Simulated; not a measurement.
# HoRe6Br8, r2SCAN: a self-consistent calculation at fixed positions

Program: an electronic-structure code (development build), plane waves with its own PAW datasets. The cell is a known structure type with other elements put in, at an estimated volume. It was generated, and needn't be a real material.

## Input

Lengths are in Å, energies in eV and positions fractional. Keys for the starting density, mixing and convergence are left out.

```yaml
crystal:
  lattice:
    - [4.913999, 2.837096, 4.080201]
    - [-4.913999, 2.837096, 4.080201]
    - [0.0, -5.674202, 4.080201]
  atoms:
    - { symbol: Ho, position: [0.0, 0.0, 0.0] }
    - { symbol: Re, position: [0.42039, 0.22306, 0.56021] }
    - { symbol: Re, position: [0.56021, 0.42039, 0.22306] }
    - { symbol: Re, position: [0.22306, 0.56021, 0.42039] }
    - { symbol: Re, position: [0.57961, 0.77694, 0.43979] }
    - { symbol: Re, position: [0.43979, 0.57961, 0.77694] }
    - { symbol: Re, position: [0.77694, 0.43979, 0.57961] }
    - { symbol: Br, position: [0.1274, 0.3688, 0.7536] }
    - { symbol: Br, position: [0.7536, 0.1274, 0.3688] }
    - { symbol: Br, position: [0.3688, 0.7536, 0.1274] }
    - { symbol: Br, position: [0.8726, 0.6312, 0.2464] }
    - { symbol: Br, position: [0.2464, 0.8726, 0.6312] }
    - { symbol: Br, position: [0.6312, 0.2464, 0.8726] }
    - { symbol: Br, position: [0.2377, 0.2377, 0.2377] }
    - { symbol: Br, position: [0.7623, 0.7623, 0.7623] }
kpoints:
  mp_grid: { grid: [3, 3, 3], shift: [0.0, 0.0, 0.0] }
magnetization:
  spin_polarized: false
scf:
  occupations: { method: fermi_dirac }
  lower_state_search: standard
hamiltonian:
  pseudopotentials: { kind: paw }
  xc: r2scan
basis:
  ecutwfc: 500
```

## Result

- Free energy: -98943.5787 eV per cell, -6596.2386 eV per atom (its zero depends on the PAW datasets)
- Energy extrapolated to zero smearing: -98943.0357 eV per cell
- Valence electrons: 167
- k-points at the start of the run: 6
- Spin: not polarised

Electrons near each atom are the smooth valence density's integral over a sphere (radii in Å: Ho 1.40, Re 1.40, Br 1.40). The spheres may overlap, only waves up to 11 Å⁻¹ are summed, and the values aren't ionic charges.

| Atom | Electrons |
|---|---|
| Ho 1 | 18.90 |
| Re 2 | 13.53 |
| Re 3 | 13.53 |
| Re 4 | 13.53 |
| Re 5 | 13.53 |
| Re 6 | 13.53 |
| Re 7 | 13.53 |
| Br 8 | 6.23 |
| Br 9 | 6.23 |
| Br 10 | 6.23 |
| Br 11 | 6.23 |
| Br 12 | 6.23 |
| Br 13 | 6.23 |
| Br 14 | 6.28 |
| Br 15 | 6.28 |

Long-wave Fourier components of the smooth valence density, as its integral over the cell times exp(-iG·r), in electrons:

| h k l | d, Å | Re | Im |
|---|---|---|---|
| 0 0 1 | 6.988 | -23.3 | 0.00 |
| 0 1 0 | 6.988 | -23.3 | 0.00 |
| 1 0 0 | 6.988 | -23.3 | 0.00 |
| 0 1 1 | 4.969 | 25.8 | 0.00 |
| 1 0 1 | 4.969 | 25.8 | 0.00 |
| 1 1 0 | 4.969 | 25.8 | 0.00 |
| 0 1 -1 | 4.914 | 23.9 | 0.00 |
| 1 0 -1 | 4.914 | 23.9 | 0.00 |
| 1 -1 0 | 4.914 | 23.9 | 0.00 |
| 1 1 1 | 4.080 | 32.1 | 0.00 |
| 1 1 -1 | 4.020 | 21.5 | 0.00 |
| 1 -1 1 | 4.020 | 21.5 | 0.00 |
| 1 -1 -1 | 4.020 | 21.5 | 0.00 |
| 0 0 2 | 3.494 | 6.37 | 0.00 |

This state isn't known to be the ground state.
